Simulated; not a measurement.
# Ag3Sr3As3, PBE: a self-consistent calculation at fixed positions

Program: an electronic-structure code (development build), plane waves with its own PAW datasets. The cell is a known structure type with other elements put in, at an estimated volume. It was generated, and needn't be a real material.

## Input

Lengths are in Å, energies in eV and positions fractional. Keys for the starting density, mixing and convergence are left out.

```yaml
crystal:
  lattice:
    - [7.379022, 0.0, 0.0]
    - [-3.689511, 6.390424, 0.0]
    - [0.0, 0.0, 4.37374]
  atoms:
    - { symbol: Ag, position: [0.2492, 0.0, 0.0] }
    - { symbol: Ag, position: [0.7508, 0.7508, 0.0] }
    - { symbol: Ag, position: [0.0, 0.2492, 0.0] }
    - { symbol: Sr, position: [0.5854, 0.0, 0.5] }
    - { symbol: Sr, position: [0.4146, 0.4146, 0.5] }
    - { symbol: Sr, position: [0.0, 0.5854, 0.5] }
    - { symbol: As, position: [0.3333, 0.6667, 0.0] }
    - { symbol: As, position: [0.6667, 0.3333, 0.0] }
    - { symbol: As, position: [0.0, 0.0, 0.5] }
kpoints:
  mp_grid: { grid: [3, 3, 4], shift: [0.0, 0.0, 0.5] }
magnetization:
  spin_polarized: false
scf:
  occupations: { method: fermi_dirac }
  lower_state_search: "off"
hamiltonian:
  pseudopotentials: { kind: paw }
  xc: pbe
basis:
  ecutwfc: 420
```

## Result

- Free energy: -47979.5020 eV per cell, -5331.0558 eV per atom (its zero depends on the PAW datasets)
- Energy extrapolated to zero smearing: -47979.5006 eV per cell
- Valence electrons: 132
- k-points at the start of the run: 8
- Spin: not polarised

Electrons near each atom are the smooth valence density's integral over a sphere (radii in Å: Ag 1.40, Sr 1.40, As 1.40). The spheres may overlap, only waves up to 11 Å⁻¹ are summed, and the values aren't ionic charges.

| Atom | Electrons |
|---|---|
| Ag 1 | 18.03 |
| Ag 2 | 18.03 |
| Ag 3 | 18.03 |
| Sr 4 | 8.12 |
| Sr 5 | 8.12 |
| Sr 6 | 8.12 |
| As 7 | 14.13 |
| As 8 | 14.13 |
| As 9 | 14.05 |

Long-wave Fourier components of the smooth valence density, as the integral over the cell of the density times exp(-iG·r), in electrons:

| h k l | d, Å | Re | Im |
|---|---|---|---|
| 1 0 0 | 6.390 | 11.5 | 0.00 |
| 0 1 0 | 6.390 | 11.5 | 0.00 |
| 1 -1 0 | 6.390 | 11.5 | 0.00 |
| 0 0 1 | 4.374 | 39.0 | 0.00 |
| 1 1 0 | 3.689 | 12.9 | -17.6 |
| 1 -2 0 | 3.689 | 12.9 | -17.6 |
| 2 -1 0 | 3.689 | 12.9 | 17.6 |
| 0 1 1 | 3.609 | -4.19 | 0.00 |
| 0 1 -1 | 3.609 | -4.19 | 0.00 |
| 1 0 1 | 3.609 | -4.19 | 0.00 |
| 1 0 -1 | 3.609 | -4.19 | 0.00 |
| 1 -1 1 | 3.609 | -4.20 | 0.00 |
| 1 -1 -1 | 3.609 | -4.20 | 0.00 |
| 2 0 0 | 3.195 | -3.60 | 0.00 |

This state isn't known to be the ground state.
